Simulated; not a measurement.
# Ca2K2C2O6, r2SCAN: a self-consistent calculation at fixed positions

Program: an electronic-structure code (development build), plane waves with its own PAW datasets. The cell is a known structure type with other elements put in, at an estimated volume. It was generated, and needn't be a real material.

## Input

Lengths are in Å, energies in eV and positions fractional. Keys for the starting density, mixing and convergence are left out.

```yaml
crystal:
  lattice:
    - [5.235714, 0.0, 0.0]
    - [-2.617857, 4.534263, 0.0]
    - [0.0, 0.0, 12.663214]
  atoms:
    - { symbol: Ca, position: [0.3333, 0.6667, 0.305] }
    - { symbol: Ca, position: [0.6666, 0.3333, 0.805] }
    - { symbol: K, position: [0.3333, 0.6667, 0.0] }
    - { symbol: K, position: [0.6666, 0.3333, 0.5] }
    - { symbol: C, position: [0.0, 0.0, 0.422] }
    - { symbol: C, position: [0.0, 0.0, 0.922] }
    - { symbol: O, position: [0.137, 0.863, 0.425] }
    - { symbol: O, position: [0.274, 0.137, 0.925] }
    - { symbol: O, position: [0.137, 0.274, 0.425] }
    - { symbol: O, position: [0.863, 0.137, 0.925] }
    - { symbol: O, position: [0.726, 0.863, 0.425] }
    - { symbol: O, position: [0.863, 0.726, 0.925] }
kpoints:
  mp_grid: { grid: [4, 4, 2], shift: [0.0, 0.0, 0.0] }
magnetization:
  spin_polarized: false
scf:
  occupations: { method: fermi_dirac }
  lower_state_search: "off"
hamiltonian:
  pseudopotentials: { kind: paw }
  xc: r2scan
basis:
  ecutwfc: 500
```

## Result

- Free energy: -10648.4505 eV per cell, -887.3709 eV per atom (its zero depends on the PAW datasets)
- Energy extrapolated to zero smearing: -10648.4168 eV per cell
- Valence electrons: 82
- k-points at the start of the run: 14
- Spin: not polarised

Electrons near each atom are the smooth valence density's integral over a sphere (radii in Å: Ca 1.40, K 1.40, C 1.06, O 0.95). The spheres may overlap, only waves up to 11 Å⁻¹ are summed, and the values aren't ionic charges.

| Atom | Electrons |
|---|---|
| Ca 1 | 8.34 |
| Ca 2 | 8.34 |
| K 3 | 7.85 |
| K 4 | 7.85 |
| C 5 | 6.52 |
| C 6 | 6.52 |
| O 7 | 6.07 |
| O 8 | 6.07 |
| O 9 | 6.07 |
| O 10 | 6.07 |
| O 11 | 6.07 |
| O 12 | 6.07 |

Long-wave Fourier components of the smooth valence density, as its integral over the cell times exp(-iG·r), in electrons:

| h k l | d, Å | Re | Im |
|---|---|---|---|
| 0 0 2 | 6.332 | 26.6 | 43.9 |
| 0 1 0 | 4.534 | 4.15 | 0.00 |
| 1 0 0 | 4.534 | 4.15 | 0.00 |
| 1 -1 0 | 4.534 | 4.15 | 0.00 |
| 0 1 1 | 4.269 | 13.9 | 1.95 |
| 0 1 -1 | 4.269 | -13.9 | 1.95 |
| 1 0 1 | 4.269 | -13.9 | -1.95 |
| 1 0 -1 | 4.269 | 13.9 | -1.94 |
| 1 -1 1 | 4.269 | 13.9 | 1.95 |
| 1 -1 -1 | 4.269 | -13.9 | 1.94 |
| 0 1 2 | 3.687 | 8.43 | 9.25 |
| 0 1 -2 | 3.687 | 8.43 | -9.25 |
| 1 0 2 | 3.687 | 8.43 | 9.24 |
| 1 0 -2 | 3.687 | 8.42 | -9.24 |

This state isn't known to be the ground state.
